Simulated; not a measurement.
# B2N4Li6, PBE: a self-consistent calculation at fixed positions

Program: an electronic-structure code (development build), plane waves with its own PAW datasets. The cell is strained, with displaced atoms. It was generated, and needn't be a real material.

## Input

Lengths are in Å, energies in eV and positions fractional. Keys for the starting density, mixing and convergence are left out.

```yaml
crystal:
  lattice:
    - [4.732189, -0.015148, 0.035124]
    - [-0.015148, 4.688703, -0.018521]
    - [0.039782, -0.020977, 5.312277]
  atoms:
    - { symbol: B, position: [0.998753, 0.991636, 0.999416] }
    - { symbol: B, position: [0.502873, 0.494287, 0.499757] }
    - { symbol: "N", position: [0.301771, 0.279837, 0.490083] }
    - { symbol: "N", position: [0.211249, 0.799173, 0.007713] }
    - { symbol: "N", position: [0.706449, 0.694968, 0.488637] }
    - { symbol: "N", position: [0.81053, 0.205081, 0.005776] }
    - { symbol: Li, position: [0.992452, 0.493773, 0.265434] }
    - { symbol: Li, position: [0.006776, 0.506137, 0.755834] }
    - { symbol: Li, position: [0.502512, 0.99167, 0.249384] }
    - { symbol: Li, position: [0.495558, 0.005885, 0.764024] }
    - { symbol: Li, position: [0.010392, 0.979372, 0.504293] }
    - { symbol: Li, position: [0.500706, 0.523251, 0.996378] }
kpoints:
  mp_grid: { grid: [4, 4, 4], shift: [0.5, 0.5, 0.5] }
magnetization:
  spin_polarized: false
scf:
  occupations: { method: fermi_dirac }
  lower_state_search: "off"
hamiltonian:
  pseudopotentials: { kind: paw }
  xc: pbe
basis:
  ecutwfc: 420
```

## Result

- Free energy: -3085.7820 eV per cell, -257.1485 eV per atom (its zero depends on the PAW datasets)
- Energy extrapolated to zero smearing: -3085.7820 eV per cell
- Valence electrons: 44
- k-points at the start of the run: 32
- Spin: not polarised

Electrons near each atom are the smooth valence density's integral over a sphere (radii in Å: B 1.15, N 1.02, Li 1.40). The spheres may overlap, only waves up to 11 Å⁻¹ are summed, and the values aren't ionic charges.

| Atom | Electrons |
|---|---|
| B 1 | 4.36 |
| B 2 | 4.28 |
| N 3 | 5.06 |
| N 4 | 5.11 |
| N 5 | 5.11 |
| N 6 | 5.09 |
| Li 7 | 3.28 |
| Li 8 | 3.12 |
| Li 9 | 3.28 |
| Li 10 | 3.14 |
| Li 11 | 3.19 |
| Li 12 | 3.15 |

Long-wave Fourier components of the smooth valence density, as its integral over the cell times exp(-iG·r), in electrons:

| h k l | d, Å | Re | Im |
|---|---|---|---|
| 0 0 1 | 5.312 | 0.09 | -0.90 |
| 1 0 0 | 4.732 | 0.10 | -0.24 |
| 0 1 0 | 4.689 | 0.27 | 0.45 |
| 1 0 1 | 3.560 | 3.89 | -0.05 |
| 0 1 -1 | 3.529 | 3.78 | 0.27 |
| 1 0 -1 | 3.507 | 3.30 | -0.24 |
| 0 1 1 | 3.502 | 3.90 | 0.36 |
| 1 -1 0 | 3.341 | 0.07 | -0.69 |
| 1 1 0 | 3.320 | -0.05 | -1.10 |
| 1 -1 1 | 2.849 | -12.3 | 1.53 |
| 1 1 1 | 2.821 | 12.0 | -0.35 |
| 1 1 -1 | 2.809 | 12.8 | -0.75 |
| 1 -1 -1 | 2.808 | -12.4 | 1.75 |
| 0 0 2 | 2.656 | 11.0 | 1.07 |

This state isn't known to be the ground state.
